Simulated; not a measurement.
# Bi4H4S8, r2SCAN: a self-consistent calculation at fixed positions

Program: an electronic-structure code (development build), plane waves with its own PAW datasets. The cell is a known structure type with other elements put in, then strained and with its atoms displaced. It was generated, and needn't be a real material.

## Input

Lengths are in Å, energies in eV and positions fractional. Keys for the starting density, mixing and convergence are left out.

```yaml
crystal:
  lattice:
    - [13.4866, 0.187195, -0.269397]
    - [0.056891, 4.121656, -0.001751]
    - [-0.124462, -0.002662, 6.394133]
  atoms:
    - { symbol: Bi, position: [0.13561, 0.223022, 0.955276] }
    - { symbol: Bi, position: [0.343248, 0.745167, 0.465434] }
    - { symbol: Bi, position: [0.646004, 0.242222, 0.527427] }
    - { symbol: Bi, position: [0.851408, 0.774932, 0.024481] }
    - { symbol: H, position: [0.905758, 0.265484, 0.58865] }
    - { symbol: H, position: [0.5966, 0.742622, 0.098091] }
    - { symbol: H, position: [0.3991, 0.244383, 0.905602] }
    - { symbol: H, position: [0.098446, 0.727711, 0.39159] }
    - { symbol: S, position: [0.802408, 0.251344, 0.31153] }
    - { symbol: S, position: [0.697564, 0.743399, 0.793347] }
    - { symbol: S, position: [0.295383, 0.242146, 0.224919] }
    - { symbol: S, position: [0.19008, 0.749549, 0.705069] }
    - { symbol: S, position: [0.947738, 0.248271, 0.810373] }
    - { symbol: S, position: [0.558856, 0.775832, 0.324141] }
    - { symbol: S, position: [0.451769, 0.2586, 0.696464] }
    - { symbol: S, position: [0.050277, 0.743105, 0.186012] }
kpoints:
  mp_grid: { grid: [2, 5, 3], shift: [0.5, 0.0, 0.0] }
magnetization:
  spin_polarized: false
scf:
  occupations: { method: gaussian, width: 0.2535 }
  lower_state_search: "off"
hamiltonian:
  pseudopotentials: { kind: paw }
  xc: r2scan
basis:
  ecutwfc: 500
```

## Result

- Free energy: -56956.9529 eV per cell, -3559.8096 eV per atom (its zero depends on the PAW datasets)
- Energy extrapolated to zero smearing: -56956.9529 eV per cell
- Valence electrons: 112
- k-points at the start of the run: 15
- Spin: not polarised

Electrons near each atom are the smooth valence density's integral over a sphere (radii in Å: Bi 1.40, H 0.66, S 1.32). The spheres may overlap, only waves up to 11 Å⁻¹ are summed, and the values aren't ionic charges.

| Atom | Electrons |
|---|---|
| Bi 1 | 12.68 |
| Bi 2 | 12.67 |
| Bi 3 | 12.72 |
| Bi 4 | 12.67 |
| H 5 | 0.60 |
| H 6 | 0.56 |
| H 7 | 0.58 |
| H 8 | 0.65 |
| S 9 | 5.30 |
| S 10 | 5.37 |
| S 11 | 5.36 |
| S 12 | 5.34 |
| S 13 | 5.44 |
| S 14 | 5.39 |
| S 15 | 5.34 |
| S 16 | 5.46 |

Long-wave Fourier components of the smooth valence density, as its integral over the cell times exp(-iG·r), in electrons:

| h k l | d, Å | Re | Im |
|---|---|---|---|
| 1 0 0 | 13.475 | 1.88 | 0.57 |
| 2 0 0 | 6.737 | -12.6 | -2.16 |
| 0 0 1 | 6.390 | -1.40 | 1.25 |
| 1 0 -1 | 5.864 | 31.9 | -0.04 |
| 1 0 1 | 5.688 | 31.2 | 1.84 |
| 2 0 -1 | 4.731 | -4.43 | -1.04 |
| 2 0 1 | 4.548 | 10.4 | 1.75 |
| 3 0 0 | 4.492 | 1.17 | 0.13 |
| 0 1 0 | 4.120 | 3.59 | 0.00 |
| 1 1 0 | 3.971 | 1.89 | 0.69 |
| 1 -1 0 | 3.910 | 0.61 | 0.49 |
| 3 0 -1 | 3.745 | -29.5 | -2.00 |
| 3 0 1 | 3.608 | -25.0 | -6.08 |
| 2 1 0 | 3.559 | -16.5 | -3.43 |

This state isn't known to be the ground state.
